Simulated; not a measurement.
# Nb2O8Tb2, PBEsol +U: a self-consistent calculation at fixed positions

Program: an electronic-structure code (development build), plane waves with its own PAW datasets. The cell is strained, with displaced atoms. It was generated, and needn't be a real material.

## Input

Lengths are in Å, energies in eV and positions fractional. Keys for the starting density, mixing and convergence are left out.

```yaml
crystal:
  lattice:
    - [3.6035, 5.737755, -0.023119]
    - [3.567191, -5.714472, -0.022583]
    - [3.411882, 0.011184, -4.067936]
  atoms:
    - { symbol: Nb, position: [0.073682, 0.889555, 0.776974] }
    - { symbol: Nb, position: [0.88344, 0.072366, 0.290701] }
    - { symbol: O, position: [0.789178, 0.748187, 0.155183] }
    - { symbol: O, position: [0.306435, 0.227173, 0.327954] }
    - { symbol: O, position: [0.211822, 0.23848, 0.755404] }
    - { symbol: O, position: [0.704698, 0.771973, 0.698927] }
    - { symbol: O, position: [0.041158, 0.623103, 0.643439] }
    - { symbol: O, position: [0.389782, 0.991616, 0.801109] }
    - { symbol: O, position: [0.966542, 0.371757, 0.32192] }
    - { symbol: O, position: [0.642789, 0.052412, 0.160871] }
    - { symbol: Tb, position: [0.626215, 0.352459, 0.786074] }
    - { symbol: Tb, position: [0.345487, 0.624995, 0.247728] }
kpoints:
  mp_grid: { grid: [4, 4, 5], shift: [0.5, 0.0, 0.0] }
magnetization:
  spin_polarized: false
scf:
  occupations: { method: fermi_dirac }
hamiltonian:
  pseudopotentials: { kind: paw }
  xc: pbesol
  hubbard:
    projectors: all-electron-ortho-atomic
    sites:
      - { species: Nb, l: d, u_eff: 1.55 }
      - { species: Tb, l: f, u_eff: 5.58 }
basis:
  ecutwfc: 420
```

## Result

- Free energy: -33147.9305 eV per cell, -2762.3275 eV per atom (its zero depends on the PAW datasets)
- Energy extrapolated to zero smearing: -33147.9303 eV per cell
- Valence electrons: 112
- k-points at the start of the run: 40
- Spin: not polarised

Electrons near each atom are the smooth valence density's integral over a sphere (radii in Å: Nb 1.40, O 0.95, Tb 1.40). The spheres may overlap, only waves up to 11 Å⁻¹ are summed, and the values aren't ionic charges.

| Atom | Electrons |
|---|---|
| Nb 1 | 12.12 |
| Nb 2 | 11.79 |
| O 3 | 5.82 |
| O 4 | 5.66 |
| O 5 | 5.63 |
| O 6 | 5.76 |
| O 7 | 5.66 |
| O 8 | 5.67 |
| O 9 | 5.70 |
| O 10 | 5.66 |
| Tb 11 | 16.75 |
| Tb 12 | 16.72 |

Eigenvalues of the Hubbard occupation matrices (for one spin):

- Nb 1 4d: 0.24 0.29 0.32 0.34 0.35
- Nb 2 4d: 0.26 0.28 0.31 0.34 0.35
- Tb 11 4f: 0.01 0.02 0.04 1.00 1.00 1.00 1.00
- Tb 12 4f: 0.01 0.02 0.03 1.00 1.00 1.00 1.00

Long-wave Fourier components of the smooth valence density, as its integral over the cell times exp(-iG·r), in electrons:

| h k l | d, Å | Re | Im |
|---|---|---|---|
| 1 -1 0 | 5.726 | 4.80 | -0.85 |
| 1 0 0 | 4.941 | -1.20 | 0.92 |
| 0 1 0 | 4.923 | 1.10 | -1.19 |
| 1 0 1 | 4.796 | -12.6 | 3.49 |
| 0 1 1 | 4.779 | 8.88 | 4.10 |
| 0 0 1 | 4.046 | 0.50 | 1.03 |
| 1 1 1 | 3.583 | 9.26 | -1.74 |
| 1 -1 1 | 3.304 | 40.3 | -2.74 |
| 1 -1 -1 | 3.304 | -40.8 | -6.89 |
| 2 -1 0 | 3.137 | 8.11 | 2.56 |
| 1 -2 0 | 3.122 | 15.1 | -2.44 |
| 2 -1 1 | 3.099 | 9.23 | 1.73 |
| 1 -2 -1 | 3.085 | -0.51 | -5.44 |
| 2 0 1 | 3.046 | 34.4 | 2.28 |

This state isn't known to be the ground state.
